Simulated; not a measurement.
# YbC2As2, RPBE: a self-consistent calculation at fixed positions

Program: an electronic-structure code (development build), plane waves with its own PAW datasets. The cell is a known structure type with other elements put in, then strained and with its atoms displaced. It was generated, and needn't be a real material.

## Input

Lengths are in Å, energies in eV and positions fractional. Keys for the starting density, mixing and convergence are left out.

```yaml
crystal:
  lattice:
    - [4.132829, -0.038446, 0.003387]
    - [-2.09971, 3.577213, 0.016637]
    - [0.005573, 0.034819, 6.873956]
  atoms:
    - { symbol: Yb, position: [0.004737, 0.940811, 0.00629] }
    - { symbol: C, position: [0.306569, 0.68867, 0.633794] }
    - { symbol: C, position: [0.691257, 0.350551, 0.37684] }
    - { symbol: As, position: [0.298531, 0.621103, 0.255034] }
    - { symbol: As, position: [0.724531, 0.331532, 0.745704] }
kpoints:
  mp_grid: { grid: [5, 5, 3], shift: [0.5, 0.5, 0.5] }
magnetization:
  spin_polarized: false
scf:
  occupations: { method: fermi_dirac }
  lower_state_search: "off"
hamiltonian:
  pseudopotentials: { kind: paw }
  xc: rpbe
basis:
  ecutwfc: 420
```

## Result

- Free energy: -24028.4435 eV per cell, -4805.6887 eV per atom (its zero depends on the PAW datasets)
- Energy extrapolated to zero smearing: -24028.3778 eV per cell
- Valence electrons: 62
- k-points at the start of the run: 38
- Spin: not polarised

Electrons near each atom are the smooth valence density's integral over a sphere (radii in Å: Yb 1.40, C 1.06, As 1.40). The spheres may overlap, only waves up to 11 Å⁻¹ are summed, and the values aren't ionic charges.

| Atom | Electrons |
|---|---|
| Yb 1 | 22.05 |
| C 2 | 3.17 |
| C 3 | 3.13 |
| As 4 | 13.89 |
| As 5 | 13.93 |

Long-wave Fourier components of the smooth valence density, as its integral over the cell times exp(-iG·r), in electrons:

| h k l | d, Å | Re | Im |
|---|---|---|---|
| 0 0 1 | 6.874 | 16.1 | -0.69 |
| 1 -1 0 | 3.603 | -0.37 | -4.41 |
| 0 1 0 | 3.557 | 0.74 | 4.84 |
| 1 0 0 | 3.545 | 11.0 | -0.19 |
| 0 0 2 | 3.437 | -4.24 | -1.30 |
| 1 -1 -1 | 3.196 | 5.06 | -1.89 |
| 1 -1 1 | 3.186 | 30.9 | -10.9 |
| 0 1 1 | 3.173 | 31.1 | 8.14 |
| 1 0 1 | 3.159 | 1.27 | 0.21 |
| 0 1 -1 | 3.146 | 4.19 | 4.00 |
| 1 0 -1 | 3.142 | 35.1 | -1.33 |
| 1 -1 -2 | 2.491 | 22.7 | -7.59 |
| 0 1 2 | 2.485 | 26.7 | 5.04 |
| 1 -1 2 | 2.482 | 25.5 | -8.77 |

This state isn't known to be the ground state.
